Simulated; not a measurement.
# Rb2HgBr6, r2SCAN: a self-consistent calculation at fixed positions

Program: an electronic-structure code (development build), plane waves with its own PAW datasets. The cell is a known structure type with other elements put in, at an estimated volume. It was generated, and needn't be a real material.

## Input

Lengths are in Å, energies in eV and positions fractional. Keys for the starting density, mixing and convergence are left out.

```yaml
crystal:
  lattice:
    - [0.0, 5.315153, 5.315153]
    - [5.315153, 0.0, 5.315153]
    - [5.315153, 5.315153, 0.0]
  atoms:
    - { symbol: Rb, position: [0.25, 0.25, 0.25] }
    - { symbol: Rb, position: [0.75, 0.75, 0.75] }
    - { symbol: Hg, position: [0.0, 0.0, 0.0] }
    - { symbol: Br, position: [0.76, 0.24, 0.24] }
    - { symbol: Br, position: [0.24, 0.76, 0.24] }
    - { symbol: Br, position: [0.24, 0.76, 0.76] }
    - { symbol: Br, position: [0.76, 0.24, 0.76] }
    - { symbol: Br, position: [0.24, 0.24, 0.76] }
    - { symbol: Br, position: [0.76, 0.76, 0.24] }
kpoints:
  mp_grid: { grid: [3, 3, 3], shift: [0.0, 0.0, 0.0] }
magnetization:
  spin_polarized: false
scf:
  occupations: { method: fermi_dirac }
  lower_state_search: "off"
hamiltonian:
  pseudopotentials: { kind: paw }
  xc: r2scan
basis:
  ecutwfc: 500
```

## Result

- Free energy: -37149.4964 eV per cell, -4127.7218 eV per atom (its zero depends on the PAW datasets)
- Energy extrapolated to zero smearing: -37149.4164 eV per cell
- Valence electrons: 80
- k-points at the start of the run: 4
- Spin: not polarised

Electrons near each atom are the smooth valence density's integral over a sphere (radii in Å: Rb 1.40, Hg 1.40, Br 1.40). The spheres may overlap, only waves up to 11 Å⁻¹ are summed, and the values aren't ionic charges.

| Atom | Electrons |
|---|---|
| Rb 1 | 7.44 |
| Rb 2 | 7.44 |
| Hg 3 | 18.75 |
| Br 4 | 6.07 |
| Br 5 | 6.07 |
| Br 6 | 6.07 |
| Br 7 | 6.07 |
| Br 8 | 6.07 |
| Br 9 | 6.07 |

Long-wave Fourier components of the smooth valence density, as its integral over the cell times exp(-iG·r), in electrons:

| h k l | d, Å | Re | Im |
|---|---|---|---|
| 0 0 1 | 6.137 | 19.6 | 0.00 |
| 0 1 0 | 6.137 | 19.6 | 0.00 |
| 1 0 0 | 6.137 | 19.6 | 0.00 |
| 1 1 1 | 6.137 | 19.6 | 0.00 |
| 0 1 1 | 5.315 | 14.1 | 0.00 |
| 1 0 1 | 5.315 | 14.1 | 0.00 |
| 1 1 0 | 5.315 | 14.1 | 0.00 |
| 0 1 -1 | 3.758 | 17.0 | 0.00 |
| 1 0 -1 | 3.758 | 17.0 | 0.00 |
| 1 1 2 | 3.758 | 17.0 | 0.00 |
| 1 2 1 | 3.758 | 17.0 | 0.00 |
| 1 -1 0 | 3.758 | 17.0 | 0.00 |
| 2 1 1 | 3.758 | 17.0 | 0.00 |
| 0 1 2 | 3.205 | 12.7 | 0.00 |

This state isn't known to be the ground state.
